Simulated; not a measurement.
# SrNi, HSE06: a self-consistent calculation at fixed positions

Program: an electronic-structure code (development build), plane waves with its own PAW datasets. The cell is a known structure type with other elements put in, then strained and with its atoms displaced. It was generated, and needn't be a real material.

## Input

Lengths are in Å, energies in eV and positions fractional. Keys for the starting density, mixing and convergence are left out.

```yaml
crystal:
  lattice:
    - [3.478141, 0.011893, 0.012352]
    - [0.011893, 3.523016, 0.004283]
    - [0.012352, 0.004283, 3.418053]
  atoms:
    - { symbol: Sr, position: [0.460454, 0.532239, 0.443794], spin: 0.0 }
    - { symbol: Ni, position: [0.948541, 0.942345, 0.065291], spin: 2.0 }
kpoints:
  mp_grid: { grid: [3, 3, 3], shift: [0, 0, 0] }
magnetization:
  spin_polarized: true
scf:
  occupations: { method: fermi_dirac }
hamiltonian:
  pseudopotentials: { kind: paw }
  xc: hse06
basis:
  ecutwfc: 420
```

## Result

The hybrid ran on the mesh above. Its free energy and density were then corrected to a 5×5×5 mesh, by adding the change that a PBE run showed between the two meshes.

- Free energy: -9383.4824 eV per cell, -4691.7412 eV per atom (its zero depends on the PAW datasets)
- Valence electrons: 28
- k-points at the start of the run: 14
- Spin: collinear, with every site's spin moment under 0.01 μB

Electrons near each atom are the smooth valence density's integral over a sphere (radii in Å: Sr 1.40, Ni 1.38). The spheres may overlap, only waves up to 11 Å⁻¹ are summed, and the values aren't ionic charges.

| Atom | Electrons |
|---|---|
| Sr 1 | 8.27 |
| Ni 2 | 17.56 |

Long-wave Fourier components of the smooth valence density, as its integral over the cell times exp(-iG·r), in electrons:

| h k l | d, Å | Re | Im |
|---|---|---|---|
| 0 1 0 | 3.523 | 8.40 | 6.33 |
| 1 0 0 | 3.478 | 8.66 | 3.33 |
| 0 0 1 | 3.418 | 8.33 | -7.65 |
| 1 1 0 | 2.483 | 13.1 | 8.00 |
| 1 -1 0 | 2.467 | 15.4 | 1.03 |
| 0 1 1 | 2.456 | 15.7 | -0.06 |
| 0 1 -1 | 2.450 | 11.7 | 6.74 |
| 1 0 1 | 2.447 | 15.1 | 0.89 |
| 1 0 -1 | 2.429 | 12.5 | 7.82 |
| 1 1 1 | 2.016 | 8.01 | 1.96 |
| 1 -1 1 | 2.003 | 7.84 | -6.29 |
| 1 1 -1 | 2.003 | 2.53 | 10.1 |
| 1 -1 -1 | 1.997 | 7.49 | 3.60 |
| 0 2 0 | 1.762 | 8.49 | 5.65 |

This state isn't known to be the ground state.
